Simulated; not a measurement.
# BiYb, PBE0: a self-consistent calculation at fixed positions

Program: an electronic-structure code (development build), plane waves with its own PAW datasets. The cell is a known structure type with other elements put in, at an estimated volume. It was generated, and needn't be a real material.

## Input

Lengths are in Å, energies in eV and positions fractional. Keys for the starting density, mixing and convergence are left out.

```yaml
crystal:
  lattice:
    - [3.69721, 0.0, 0.0]
    - [0.0, 3.69721, 0.0]
    - [0.0, 0.0, 3.69721]
  atoms:
    - { symbol: Bi, position: [0.0, 0.0, 0.0] }
    - { symbol: Yb, position: [0.5, 0.5, 0.5] }
kpoints:
  mp_grid: { grid: [3, 3, 3], shift: [0, 0, 0] }
magnetization:
  spin_polarized: false
scf:
  occupations: { method: fermi_dirac }
hamiltonian:
  pseudopotentials: { kind: paw }
  xc: pbe0
basis:
  ecutwfc: 420
```

## Result

The hybrid ran on the mesh above. Its free energy and density were then corrected to a 5×5×5 mesh, by adding the change that a PBE run showed between the two meshes.

- Free energy: -26189.8928 eV per cell, -13094.9464 eV per atom (its zero depends on the PAW datasets)
- Valence electrons: 39
- k-points at the start of the run: 4
- Spin: not polarised

Electrons near each atom are the smooth valence density's integral over a sphere (radii in Å: Bi 1.40, Yb 1.40). The spheres may overlap, only waves up to 11 Å⁻¹ are summed, and the values aren't ionic charges.

| Atom | Electrons |
|---|---|
| Bi 1 | 13.06 |
| Yb 2 | 22.17 |

Long-wave Fourier components of the smooth valence density, as its integral over the cell times exp(-iG·r), in electrons:

| h k l | d, Å | Re | Im |
|---|---|---|---|
| 0 0 1 | 3.697 | -8.68 | 0.00 |
| 0 1 0 | 3.697 | -8.68 | 0.00 |
| 1 0 0 | 3.697 | -8.68 | 0.00 |
| 0 1 1 | 2.614 | 21.8 | 0.00 |
| 0 1 -1 | 2.614 | 21.8 | 0.00 |
| 1 0 1 | 2.614 | 21.8 | 0.00 |
| 1 0 -1 | 2.614 | 21.8 | 0.00 |
| 1 1 0 | 2.614 | 21.8 | 0.00 |
| 1 -1 0 | 2.614 | 21.8 | 0.00 |
| 1 1 1 | 2.135 | -8.02 | 0.00 |
| 1 1 -1 | 2.135 | -8.02 | 0.00 |
| 1 -1 1 | 2.135 | -8.02 | 0.00 |
| 1 -1 -1 | 2.135 | -8.02 | 0.00 |
| 0 0 2 | 1.849 | 14.6 | 0.00 |

This state isn't known to be the ground state.
